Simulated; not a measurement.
# Ba2CuBrO2, a composed functional: a self-consistent calculation at fixed positions

Program: an electronic-structure code (development build), plane waves with its own PAW datasets. The cell is strained, with displaced atoms. It was generated, and needn't be a real material.

## Input

Lengths are in Å, energies in eV and positions fractional. Keys for the starting density, mixing and convergence are left out.

```yaml
crystal:
  lattice:
    - [4.195016, 0.055096, -0.005846]
    - [-2.049794, 3.678882, 0.012038]
    - [-2.094993, 1.232037, 9.77073]
  atoms:
    - { symbol: Ba, position: [0.750745, 0.257159, 0.246447] }
    - { symbol: Ba, position: [0.254986, 0.765745, 0.757234] }
    - { symbol: Cu, position: [0.50311, 0.49572, 0.501907], spin: 1.0 }
    - { symbol: Br, position: [0.999557, 0.001962, 0.997407] }
    - { symbol: O, position: [0.424682, 0.550073, 0.311566] }
    - { symbol: O, position: [0.560248, 0.446885, 0.679934] }
kpoints:
  mp_grid: { grid: [3, 3, 1], shift: [0, 0, 0] }
magnetization:
  spin_polarized: true
scf:
  occupations: { method: methfessel_paxton, width: 0.0217 }
hamiltonian:
  pseudopotentials: { kind: paw }
  xc: { preset: r2scan0, exx: 0.059 }
basis:
  ecutwfc: 500
```

## Result

The hybrid ran on the mesh above. Its free energy and density were then corrected to a 5×5×2 mesh, by adding the change that an r2SCAN run showed between the two meshes.

- Free energy: -22497.7068 eV per cell, -3749.6178 eV per atom (its zero depends on the PAW datasets)
- Valence electrons: 58
- k-points at the start of the run: 5
- Spin: collinear, with every site's spin moment under 0.01 μB

Electrons near each atom are the smooth valence density's integral over a sphere (radii in Å: Ba 1.40, Cu 1.40, Br 1.40, O 0.95). The spheres may overlap, only waves up to 11 Å⁻¹ are summed, and the values aren't ionic charges.

| Atom | Electrons |
|---|---|
| Ba 1 | 7.41 |
| Ba 2 | 7.39 |
| Cu 3 | 19.25 |
| Br 4 | 6.16 |
| O 5 | 5.70 |
| O 6 | 5.74 |

Long-wave Fourier components of the smooth valence density, as its integral over the cell times exp(-iG·r), in electrons:

| h k l | d, Å | Re | Im |
|---|---|---|---|
| 0 0 1 | 9.765 | -16.1 | 0.17 |
| 0 0 2 | 4.882 | 1.86 | -0.35 |
| 0 1 0 | 3.674 | -21.3 | -0.59 |
| 1 0 0 | 3.662 | -21.3 | -0.12 |
| 0 1 1 | 3.596 | 17.2 | 1.26 |
| 1 -1 -1 | 3.585 | -21.5 | 0.40 |
| 1 0 -1 | 3.579 | 17.8 | 0.03 |
| 1 -1 0 | 3.501 | 17.7 | -0.85 |
| 0 1 -1 | 3.300 | 27.5 | -0.01 |
| 1 0 1 | 3.296 | 26.5 | -0.64 |
| 0 0 3 | 3.255 | -3.42 | 1.49 |
| 1 -1 -2 | 3.244 | 26.3 | 0.19 |
| 0 1 2 | 3.139 | -8.51 | 0.34 |
| 1 0 -2 | 3.123 | -9.10 | -0.18 |

This state isn't known to be the ground state.
